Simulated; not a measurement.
# Pt4Cs4O4, PBE: a self-consistent calculation at fixed positions

Program: an electronic-structure code (development build), plane waves with its own PAW datasets. The cell is a known structure type with other elements put in, then strained and with its atoms displaced. It was generated, and needn't be a real material.

## Input

Lengths are in Å, energies in eV and positions fractional. Keys for the starting density, mixing and convergence are left out.

```yaml
crystal:
  lattice:
    - [-0.004241, 0.000333, 5.951031]
    - [4.891071, -4.897115, 2.971752]
    - [4.899155, 4.900959, -2.97873]
  atoms:
    - { symbol: Pt, position: [0.182421, 0.009293, 0.290156] }
    - { symbol: Pt, position: [0.138966, 0.718055, 0.995013] }
    - { symbol: Pt, position: [0.855167, 0.996317, 0.718458] }
    - { symbol: Pt, position: [0.832979, 0.304023, 0.991554] }
    - { symbol: Cs, position: [0.455599, 0.70336, 0.693968] }
    - { symbol: Cs, position: [0.190959, 0.302623, 0.681436] }
    - { symbol: Cs, position: [0.514834, 0.313636, 0.301977] }
    - { symbol: Cs, position: [0.813086, 0.706109, 0.279919] }
    - { symbol: O, position: [0.990439, 0.286161, 0.313875] }
    - { symbol: O, position: [0.266501, 0.720357, 0.29147] }
    - { symbol: O, position: [0.007518, 0.712358, 0.704098] }
    - { symbol: O, position: [0.686366, 0.302896, 0.709291] }
kpoints:
  mp_grid: { grid: [4, 3, 3], shift: [0.5, 0.0, 0.0] }
magnetization:
  spin_polarized: false
scf:
  occupations: { method: fermi_dirac }
  lower_state_search: "off"
hamiltonian:
  pseudopotentials: { kind: paw }
  xc: pbe
basis:
  ecutwfc: 420
```

## Result

- Free energy: -75041.3399 eV per cell, -6253.4450 eV per atom (its zero depends on the PAW datasets)
- Energy extrapolated to zero smearing: -75041.1588 eV per cell
- Valence electrons: 132
- k-points at the start of the run: 18
- Spin: not polarised

Electrons near each atom are the smooth valence density's integral over a sphere (radii in Å: Pt 1.40, Cs 1.40, O 0.95). The spheres may overlap, only waves up to 11 Å⁻¹ are summed, and the values aren't ionic charges.

| Atom | Electrons |
|---|---|
| Pt 1 | 17.01 |
| Pt 2 | 16.98 |
| Pt 3 | 16.97 |
| Pt 4 | 16.92 |
| Cs 5 | 6.76 |
| Cs 6 | 6.76 |
| Cs 7 | 6.74 |
| Cs 8 | 6.74 |
| O 9 | 5.61 |
| O 10 | 5.61 |
| O 11 | 5.65 |
| O 12 | 5.62 |

Long-wave Fourier components of the smooth valence density, as its integral over the cell times exp(-iG·r), in electrons:

| h k l | d, Å | Re | Im |
|---|---|---|---|
| 0 0 1 | 6.928 | 9.38 | 1.24 |
| 0 1 0 | 6.923 | 9.15 | 0.57 |
| 1 0 -1 | 5.088 | 35.4 | 1.95 |
| 1 0 0 | 5.087 | 33.3 | -1.79 |
| 1 1 -1 | 5.086 | 39.8 | -3.08 |
| 1 1 0 | 5.082 | 36.3 | -0.12 |
| 0 1 -1 | 4.899 | -10.1 | 2.81 |
| 0 1 1 | 4.895 | -11.1 | 1.63 |
| 1 0 -2 | 3.530 | -6.73 | 0.16 |
| 1 1 -2 | 3.530 | -9.92 | -2.51 |
| 1 -1 0 | 3.529 | -12.9 | -6.56 |
| 1 -1 -1 | 3.529 | -6.18 | -4.34 |
| 1 0 1 | 3.528 | -10.3 | 5.22 |
| 1 2 -1 | 3.526 | -1.61 | -1.84 |

This state isn't known to be the ground state.
